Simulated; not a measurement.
# Ba2FeMoO6, HSE06: a self-consistent calculation at fixed positions

Program: an electronic-structure code (development build), plane waves with its own PAW datasets. The cell is strained, with displaced atoms. It was generated, and needn't be a real material.

## Input

Lengths are in Å, energies in eV and positions fractional. Keys for the starting density, mixing and convergence are left out.

```yaml
crystal:
  lattice:
    - [-0.01376, 4.122548, 4.121]
    - [4.099977, -0.105158, 4.212398]
    - [3.910893, 4.024862, 0.083926]
  atoms:
    - { symbol: Ba, position: [0.239778, 0.2639, 0.25674] }
    - { symbol: Ba, position: [0.72687, 0.729623, 0.806146] }
    - { symbol: Fe, position: [0.504987, 0.47839, 0.537322] }
    - { symbol: Mo, position: [0.993916, 0.008259, 0.98147] }
    - { symbol: O, position: [0.729718, 0.263704, 0.265166] }
    - { symbol: O, position: [0.248679, 0.758278, 0.277688] }
    - { symbol: O, position: [0.278816, 0.764295, 0.754034] }
    - { symbol: O, position: [0.77049, 0.222748, 0.7443] }
    - { symbol: O, position: [0.251841, 0.228121, 0.742858] }
    - { symbol: O, position: [0.742561, 0.717495, 0.281106] }
kpoints:
  mp_grid: { grid: [2, 2, 2], shift: [0, 0, 0] }
magnetization:
  spin_polarized: false
scf:
  occupations: { method: fermi_dirac }
hamiltonian:
  pseudopotentials: { kind: paw }
  xc: hse06
total_charge: -2
basis:
  ecutwfc: 420
```

## Result

The hybrid ran on the mesh above. Its free energy and density were then corrected to a 4×4×4 mesh, by adding the change that a PBE run showed between the two meshes.

- Free energy: -24729.3972 eV per cell, -2472.9397 eV per atom (its zero depends on the PAW datasets)
- Valence electrons: 88
- k-points at the start of the run: 8
- Spin: not polarised

Electrons near each atom are the smooth valence density's integral over a sphere (radii in Å: Ba 1.40, Fe 1.40, Mo 1.40, O 0.95). The spheres may overlap, only waves up to 11 Å⁻¹ are summed, and the values aren't ionic charges.

| Atom | Electrons |
|---|---|
| Ba 1 | 7.48 |
| Ba 2 | 7.50 |
| Fe 3 | 16.27 |
| Mo 4 | 13.27 |
| O 5 | 5.75 |
| O 6 | 5.70 |
| O 7 | 5.80 |
| O 8 | 5.83 |
| O 9 | 5.78 |
| O 10 | 5.74 |

Long-wave Fourier components of the smooth valence density, as its integral over the cell times exp(-iG·r), in electrons:

| h k l | d, Å | Re | Im |
|---|---|---|---|
| 0 1 0 | 4.869 | -3.40 | -2.33 |
| 1 0 0 | 4.724 | -4.83 | 0.77 |
| 1 1 1 | 4.703 | -2.85 | 2.68 |
| 0 0 1 | 4.573 | -3.90 | 4.02 |
| 1 0 1 | 4.122 | 22.2 | -1.09 |
| 1 1 0 | 4.122 | 22.6 | -3.29 |
| 0 1 1 | 4.006 | 22.5 | 3.64 |
| 1 -1 0 | 2.947 | 16.6 | -1.53 |
| 1 2 1 | 2.937 | 16.6 | -0.20 |
| 0 1 -1 | 2.915 | 15.3 | 0.59 |
| 2 1 1 | 2.914 | 15.5 | -2.27 |
| 1 0 -1 | 2.813 | 14.9 | 2.40 |
| 1 1 2 | 2.804 | 14.4 | -0.39 |
| 1 -1 1 | 2.525 | -4.63 | 5.65 |

This state isn't known to be the ground state.
